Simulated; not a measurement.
# O5PtNa2H6, r2SCAN: a self-consistent calculation at fixed positions

Program: an electronic-structure code (development build), plane waves with its own PAW datasets. The cell is a crystal's, with a point defect. It was generated, and needn't be a real material.

## Input

Lengths are in Å, energies in eV and positions fractional. Keys for the starting density, mixing and convergence are left out.

```yaml
crystal:
  lattice:
    - [3.149202, 5.001332, 0.071819]
    - [-2.836015, 4.820513, 0.076138]
    - [-0.003523, 0.06966, 4.847765]
  atoms:
    - { symbol: O, position: [0.308539, 0.723531, 0.254281] }
    - { symbol: O, position: [0.984715, 0.288806, 0.235191] }
    - { symbol: O, position: [0.72574, 0.98203, 0.249962] }
    - { symbol: O, position: [0.697991, 0.273815, 0.738382] }
    - { symbol: O, position: [0.268971, 0.027516, 0.756897] }
    - { symbol: Pt, position: [0.005547, 0.988175, 0.004171] }
    - { symbol: Na, position: [0.334955, 0.345071, 0.997502] }
    - { symbol: Na, position: [0.676776, 0.661713, 0.996803] }
    - { symbol: H, position: [0.350022, 0.813102, 0.409348] }
    - { symbol: H, position: [0.860499, 0.343019, 0.413653] }
    - { symbol: H, position: [0.797629, 0.854323, 0.402863] }
    - { symbol: H, position: [0.649657, 0.199058, 0.598302] }
    - { symbol: H, position: [0.141527, 0.656877, 0.597741] }
    - { symbol: H, position: [0.199616, 0.147366, 0.594037] }
kpoints:
  mp_grid: { grid: [4, 4, 4], shift: [0.5, 0.5, 0.0] }
magnetization:
  spin_polarized: false
scf:
  occupations: { method: fermi_dirac }
  lower_state_search: "off"
hamiltonian:
  pseudopotentials: { kind: paw }
  xc: r2scan
total_charge: -1
basis:
  ecutwfc: 500
```

## Result

- Free energy: -18446.0333 eV per cell, -1317.5738 eV per atom (its zero depends on the PAW datasets)
- Energy extrapolated to zero smearing: -18445.9842 eV per cell
- Valence electrons: 73
- k-points at the start of the run: 32
- Spin: not polarised

Electrons near each atom are the smooth valence density's integral over a sphere (radii in Å: O 0.95, Pt 1.40, Na 1.40, H 0.66). The spheres may overlap, only waves up to 11 Å⁻¹ are summed, and the values aren't ionic charges.

| Atom | Electrons |
|---|---|
| O 1 | 5.81 |
| O 2 | 5.82 |
| O 3 | 5.88 |
| O 4 | 5.89 |
| O 5 | 5.87 |
| Pt 6 | 17.20 |
| Na 7 | 8.38 |
| Na 8 | 8.39 |
| H 9 | 0.96 |
| H 10 | 0.83 |
| H 11 | 1.05 |
| H 12 | 1.19 |
| H 13 | 0.53 |
| H 14 | 1.01 |

Long-wave Fourier components of the smooth valence density, as its integral over the cell times exp(-iG·r), in electrons:

| h k l | d, Å | Re | Im |
|---|---|---|---|
| 1 0 0 | 5.250 | 8.38 | 0.14 |
| 0 1 0 | 4.968 | 14.3 | -4.25 |
| 1 1 0 | 4.902 | 14.6 | -4.26 |
| 0 0 1 | 4.846 | 26.4 | -5.34 |
| 1 0 1 | 3.585 | 7.37 | -5.29 |
| 1 0 -1 | 3.538 | 3.89 | 4.44 |
| 0 1 1 | 3.499 | 11.1 | 1.49 |
| 1 1 1 | 3.498 | 6.32 | 0.50 |
| 0 1 -1 | 3.439 | -2.55 | 0.10 |
| 1 1 -1 | 3.397 | 2.35 | -0.25 |
| 1 -1 0 | 2.988 | 13.3 | 3.00 |
| 2 1 0 | 2.946 | 9.87 | -5.27 |
| 1 2 0 | 2.795 | 14.3 | 1.83 |
| 2 0 0 | 2.625 | -8.59 | 0.44 |

This state isn't known to be the ground state.
